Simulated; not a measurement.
# O6Pb2TeMg, PBE with spin-orbit coupling: a self-consistent calculation at fixed positions

Program: an electronic-structure code (development build), plane waves with its own PAW datasets. The cell is strained, with displaced atoms. It was generated, and needn't be a real material.

## Input

Lengths are in Å, energies in eV and positions fractional. Keys for the starting density, mixing and convergence are left out.

```yaml
crystal:
  lattice:
    - [-0.095022, 3.898379, 3.903153]
    - [3.916262, -0.158024, 3.966154]
    - [3.898567, 3.943686, -0.140329]
  atoms:
    - { symbol: O, position: [0.73656, 0.255459, 0.265221] }
    - { symbol: O, position: [0.25476, 0.742744, 0.258877] }
    - { symbol: O, position: [0.26533, 0.735193, 0.737138] }
    - { symbol: O, position: [0.736714, 0.265651, 0.740257] }
    - { symbol: O, position: [0.260924, 0.263734, 0.736122] }
    - { symbol: O, position: [0.738801, 0.734052, 0.257116] }
    - { symbol: Pb, position: [0.254026, 0.247091, 0.25212] }
    - { symbol: Pb, position: [0.75004, 0.751365, 0.746283] }
    - { symbol: Te, position: [0.500013, 0.497429, 0.50036] }
    - { symbol: Mg, position: [0.997799, 0.999323, 0.005325] }
kpoints:
  mp_grid: { grid: [4, 4, 4], shift: [0.5, 0.0, 0.5] }
magnetization:
  noncollinear: true
  spin_orbit: true
scf:
  occupations: { method: fermi_dirac }
hamiltonian:
  pseudopotentials: { kind: paw_fr }
  xc: pbe
basis:
  ecutwfc: 420
```

## Result

- Free energy: -36199.5548 eV per cell, -3619.9555 eV per atom (its zero depends on the PAW datasets)
- Energy extrapolated to zero smearing: -36199.5548 eV per cell
- Valence electrons: 90
- k-points at the start of the run: 32
- Spin: spinor wavefunctions, with every site's spin moment under 0.01 μB

Electrons near each atom are the smooth valence density's integral over a sphere (radii in Å: O 0.95, Pb 1.40, Te 1.40, Mg 1.40). The spheres may overlap, only waves up to 11 Å⁻¹ are summed, and the values aren't ionic charges.

| Atom | Electrons |
|---|---|
| O 1 | 5.77 |
| O 2 | 5.73 |
| O 3 | 5.77 |
| O 4 | 5.75 |
| O 5 | 5.76 |
| O 6 | 5.75 |
| Pb 7 | 11.79 |
| Pb 8 | 11.79 |
| Te 9 | 15.64 |
| Mg 10 | 9.56 |

Long-wave Fourier components of the smooth valence density, as its integral over the cell times exp(-iG·r), in electrons:

| h k l | d, Å | Re | Im |
|---|---|---|---|
| 0 1 0 | 4.693 | -6.03 | -0.15 |
| 0 0 1 | 4.665 | -6.49 | -0.26 |
| 1 0 0 | 4.597 | -6.34 | 0.10 |
| 1 1 1 | 4.452 | -5.44 | -0.33 |
| 1 1 0 | 4.000 | 10.7 | 0.64 |
| 1 0 1 | 3.995 | 10.6 | -0.26 |
| 0 1 1 | 3.953 | 10.6 | -0.44 |
| 0 1 -1 | 2.902 | 21.5 | 1.14 |
| 1 -1 0 | 2.852 | 21.2 | -0.53 |
| 1 0 -1 | 2.841 | 21.1 | 0.48 |
| 1 2 1 | 2.783 | 20.8 | -0.69 |
| 1 1 2 | 2.770 | 20.6 | 0.09 |
| 2 1 1 | 2.757 | 20.6 | -0.53 |
| 1 -1 1 | 2.457 | -1.48 | 0.09 |

This state isn't known to be the ground state.
